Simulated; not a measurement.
# KNb, a composed functional: a self-consistent calculation at fixed positions

Program: an electronic-structure code (development build), plane waves with its own PAW datasets. The cell is a known structure type with other elements put in, at an estimated volume. It was generated, and needn't be a real material.

## Input

Lengths are in Å, energies in eV and positions fractional. Keys for the starting density, mixing and convergence are left out.

```yaml
crystal:
  lattice:
    - [0.0, 3.08152559, 3.08152559]
    - [3.08152559, 0.0, 3.08152559]
    - [3.08152559, 3.08152559, 0.0]
  atoms:
    - { symbol: K, position: [0.0, 0.0, 0.0] }
    - { symbol: Nb, position: [0.5, 0.5, 0.5] }
kpoints:
  mp_grid: { grid: [5, 5, 5], shift: [0.0, 0.0, 0.0] }
magnetization:
  spin_polarized: false
scf:
  occupations: { method: fermi_dirac, width: 0.0112 }
  lower_state_search: "off"
hamiltonian:
  pseudopotentials: { kind: paw }
  xc: { exchange: pbe, correlation: pbe }
basis:
  ecutwfc: 420
```

## Result

- Free energy: -6083.8900 eV per cell, -3041.9450 eV per atom (its zero depends on the PAW datasets)
- Energy extrapolated to zero smearing: -6083.8894 eV per cell
- Valence electrons: 22
- k-points at the start of the run: 10
- Spin: not polarised

Electrons near each atom are the smooth valence density's integral over a sphere (radii in Å: K 1.40, Nb 1.40). The spheres may overlap, only waves up to 11 Å⁻¹ are summed, and the values aren't ionic charges.

| Atom | Electrons |
|---|---|
| K 1 | 8.05 |
| Nb 2 | 11.01 |

Long-wave Fourier components of the smooth valence density, as its integral over the cell times exp(-iG·r), in electrons:

| h k l | d, Å | Re | Im |
|---|---|---|---|
| 0 0 1 | 3.558 | -2.17 | 0.00 |
| 0 1 0 | 3.558 | -2.17 | 0.00 |
| 1 0 0 | 3.558 | -2.17 | 0.00 |
| 1 1 1 | 3.558 | -2.17 | 0.00 |
| 0 1 1 | 3.082 | 12.0 | 0.00 |
| 1 0 1 | 3.082 | 12.0 | 0.00 |
| 1 1 0 | 3.082 | 12.0 | 0.00 |
| 0 1 -1 | 2.179 | 7.91 | 0.00 |
| 1 0 -1 | 2.179 | 7.91 | 0.00 |
| 1 1 2 | 2.179 | 7.91 | 0.00 |
| 1 2 1 | 2.179 | 7.91 | 0.00 |
| 1 -1 0 | 2.179 | 7.91 | 0.00 |
| 2 1 1 | 2.179 | 7.91 | 0.00 |
| 0 1 2 | 1.858 | -0.75 | 0.00 |

This state isn't known to be the ground state.
